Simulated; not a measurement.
# O2Na5SNi, a composed functional: a self-consistent calculation at fixed positions

Program: an electronic-structure code (development build), plane waves with its own PAW datasets. The cell matches entry 1534550 of the Crystallography Open Database, at 1.019 times its volume per atom.

## Input

Lengths are in Å, energies in eV and positions fractional. Keys for the starting density, mixing and convergence are left out.

```yaml
crystal:
  lattice:
    - [4.610253, 0.0, 0.0]
    - [0.0, 4.610253, 0.0]
    - [0.0, 0.0, 8.191791]
  atoms:
    - { symbol: O, position: [0.0, 0.0, 0.2191] }
    - { symbol: O, position: [0.0, 0.0, 0.7809] }
    - { symbol: Na, position: [0.0, 0.5, 0.2575] }
    - { symbol: Na, position: [0.5, 0.0, 0.2575] }
    - { symbol: Na, position: [0.0, 0.5, 0.7425] }
    - { symbol: Na, position: [0.5, 0.0, 0.7425] }
    - { symbol: S, position: [0.5, 0.5, 0.5] }
    - { symbol: Na, position: [0.0, 0.0, 0.5] }
    - { symbol: Ni, position: [0.0, 0.0, 0.0] }
kpoints:
  mp_grid: { grid: [2, 2, 1], shift: [0, 0, 0] }
magnetization:
  spin_polarized: false
scf:
  occupations: { method: gaussian, width: 0.0327 }
hamiltonian:
  pseudopotentials: { kind: paw }
  xc: { preset: r2scan0, exx: 0.315 }
basis:
  ecutwfc: 500
```

## Result

The hybrid ran on the mesh above. Its free energy and density were then corrected to a 4×4×3 mesh, by adding the change that an r2SCAN run showed between the two meshes.

- Free energy: -15328.9580 eV per cell, -1703.2176 eV per atom (its zero depends on the PAW datasets)
- Valence electrons: 81
- k-points at the start of the run: 3
- Spin: not polarised

Electrons near each atom are the smooth valence density's integral over a sphere (radii in Å: O 0.95, Na 1.40, S 1.32, Ni 1.38). The spheres may overlap, only waves up to 11 Å⁻¹ are summed, and the values aren't ionic charges.

| Atom | Electrons |
|---|---|
| O 1 | 5.70 |
| O 2 | 5.70 |
| Na 3 | 8.34 |
| Na 4 | 8.34 |
| Na 5 | 8.34 |
| Na 6 | 8.34 |
| S 7 | 5.28 |
| Na 8 | 8.33 |
| Ni 9 | 18.18 |

Long-wave Fourier components of the smooth valence density, as its integral over the cell times exp(-iG·r), in electrons:

| h k l | d, Å | Re | Im |
|---|---|---|---|
| 0 0 1 | 8.192 | 3.86 | 0.00 |
| 0 1 0 | 4.610 | 30.1 | 0.00 |
| 1 0 0 | 4.610 | 30.1 | 0.00 |
| 0 0 2 | 4.096 | -12.6 | 0.00 |
| 0 1 1 | 4.018 | 14.0 | 0.00 |
| 0 1 -1 | 4.018 | 14.0 | 0.00 |
| 1 0 1 | 4.018 | 14.0 | 0.00 |
| 1 0 -1 | 4.018 | 14.0 | 0.00 |
| 1 1 0 | 3.260 | 6.16 | 0.00 |
| 1 -1 0 | 3.260 | 6.16 | 0.00 |
| 0 1 2 | 3.062 | 9.00 | 0.00 |
| 0 1 -2 | 3.062 | 9.00 | 0.00 |
| 1 0 2 | 3.062 | 9.00 | 0.00 |
| 1 0 -2 | 3.062 | 9.00 | 0.00 |

A later search on this cell and these settings reached a state 99 meV per atom lower, so the state above isn't the ground state.
